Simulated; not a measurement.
# GaKGeH, r2SCAN: a self-consistent calculation at fixed positions

Program: an electronic-structure code (development build), plane waves with its own PAW datasets. The cell is a known structure type with other elements put in, then strained and with its atoms displaced. It was generated, and needn't be a real material.

## Input

Lengths are in Å, energies in eV and positions fractional. Keys for the starting density, mixing and convergence are left out.

```yaml
crystal:
  lattice:
    - [2.124708, 3.886238, 0.061366]
    - [-2.183074, 3.919935, 0.028903]
    - [0.039086, 0.062752, 5.130868]
  atoms:
    - { symbol: Ga, position: [0.678741, 0.639499, 0.558713] }
    - { symbol: K, position: [0.962819, 0.040019, 0.007498] }
    - { symbol: Ge, position: [0.40181, 0.251227, 0.496082] }
    - { symbol: H, position: [0.649805, 0.581177, 0.84854] }
kpoints:
  mp_grid: { grid: [5, 5, 4], shift: [0.0, 0.5, 0.5] }
magnetization:
  spin_polarized: false
scf:
  occupations: { method: fermi_dirac }
  lower_state_search: "off"
hamiltonian:
  pseudopotentials: { kind: paw }
  xc: r2scan
basis:
  ecutwfc: 500
```

## Result

- Free energy: -9651.3996 eV per cell, -2412.8499 eV per atom (its zero depends on the PAW datasets)
- Energy extrapolated to zero smearing: -9651.3588 eV per cell
- Valence electrons: 37
- k-points at the start of the run: 50
- Spin: not polarised

Electrons near each atom are the smooth valence density's integral over a sphere (radii in Å: Ga 1.40, K 1.40, Ge 1.40, H 0.66). The spheres may overlap, only waves up to 11 Å⁻¹ are summed, and the values aren't ionic charges.

| Atom | Electrons |
|---|---|
| Ga 1 | 12.28 |
| K 2 | 7.87 |
| Ge 3 | 12.89 |
| H 4 | 0.72 |

Long-wave Fourier components of the smooth valence density, as its integral over the cell times exp(-iG·r), in electrons:

| h k l | d, Å | Re | Im |
|---|---|---|---|
| 0 0 1 | 5.129 | -15.0 | 4.15 |
| 1 1 0 | 3.902 | -4.39 | -1.24 |
| 0 1 0 | 3.796 | -1.51 | -4.22 |
| 1 0 0 | 3.746 | -7.90 | 4.89 |
| 1 1 1 | 3.142 | 18.5 | -2.25 |
| 1 1 -1 | 3.070 | 10.5 | 0.68 |
| 1 0 1 | 3.062 | 12.8 | -2.37 |
| 0 1 -1 | 3.054 | 13.3 | 5.01 |
| 0 1 1 | 3.048 | 6.99 | -0.73 |
| 1 0 -1 | 2.990 | 19.6 | 1.26 |
| 0 0 2 | 2.565 | 18.9 | -4.83 |
| 1 2 0 | 2.242 | 17.4 | 5.97 |
| 2 1 0 | 2.212 | 18.7 | -1.38 |
| 1 1 2 | 2.167 | -7.67 | 3.17 |

This state isn't known to be the ground state.
